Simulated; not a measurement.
# Y3Hf3Mg3, r2SCAN: a self-consistent calculation at fixed positions

Program: an electronic-structure code (development build), plane waves with its own PAW datasets. The cell is a known structure type with other elements put in, then strained and with its atoms displaced. It was generated, and needn't be a real material.

## Input

Lengths are in Å, energies in eV and positions fractional. Keys for the starting density, mixing and convergence are left out.

```yaml
crystal:
  lattice:
    - [3.612671, 6.825669, 0.102715]
    - [-3.743911, 6.90144, -0.016827]
    - [0.072698, 0.030156, 4.453841]
  atoms:
    - { symbol: "Y", position: [0.565032, 0.424135, 0.537168] }
    - { symbol: "Y", position: [0.421782, 0.010755, 0.499556] }
    - { symbol: "Y", position: [0.999091, 0.569837, 0.502973] }
    - { symbol: Hf, position: [0.326203, 0.333756, 0.000901] }
    - { symbol: Hf, position: [0.673104, 0.655689, 0.969029] }
    - { symbol: Hf, position: [0.019258, 0.985593, 0.505652] }
    - { symbol: Mg, position: [0.256841, 0.74132, 0.993673] }
    - { symbol: Mg, position: [0.765135, 0.996102, 0.011365] }
    - { symbol: Mg, position: [0.014989, 0.250702, 0.012148] }
kpoints:
  mp_grid: { grid: [3, 3, 4], shift: [0.5, 0.0, 0.0] }
magnetization:
  spin_polarized: false
scf:
  occupations: { method: fermi_dirac }
  lower_state_search: "off"
hamiltonian:
  pseudopotentials: { kind: paw }
  xc: r2scan
basis:
  ecutwfc: 500
```

## Result

- Free energy: -64553.1897 eV per cell, -7172.5766 eV per atom (its zero depends on the PAW datasets)
- Energy extrapolated to zero smearing: -64553.0486 eV per cell
- Valence electrons: 141
- k-points at the start of the run: 19
- Spin: not polarised

Electrons near each atom are the smooth valence density's integral over a sphere (radii in Å: Y 1.40, Hf 1.40, Mg 1.40). The spheres may overlap, only waves up to 11 Å⁻¹ are summed, and the values aren't ionic charges.

| Atom | Electrons |
|---|---|
| Y 1 | 8.88 |
| Y 2 | 8.89 |
| Y 3 | 8.93 |
| Hf 4 | 24.02 |
| Hf 5 | 23.95 |
| Hf 6 | 23.88 |
| Mg 7 | 9.17 |
| Mg 8 | 9.05 |
| Mg 9 | 9.12 |

Long-wave Fourier components of the smooth valence density, as its integral over the cell times exp(-iG·r), in electrons:

| h k l | d, Å | Re | Im |
|---|---|---|---|
| 1 1 0 | 6.862 | 0.98 | -0.72 |
| 0 1 0 | 6.536 | -0.28 | 0.58 |
| 1 0 0 | 6.427 | 3.81 | -4.44 |
| 0 0 1 | 4.452 | 23.4 | 5.71 |
| 1 2 0 | 3.920 | 44.3 | 9.68 |
| 2 1 0 | 3.849 | 41.6 | -5.60 |
| 1 1 1 | 3.758 | -22.9 | 0.56 |
| 1 0 1 | 3.721 | -27.3 | -1.19 |
| 0 1 -1 | 3.719 | -24.1 | 1.39 |
| 1 1 -1 | 3.712 | -29.3 | -0.86 |
| 1 -1 0 | 3.676 | 44.6 | -0.17 |
| 0 1 1 | 3.641 | -30.9 | -5.38 |
| 1 0 -1 | 3.601 | -20.7 | 4.57 |
| 2 2 0 | 3.431 | 6.99 | 1.02 |

This state isn't known to be the ground state.
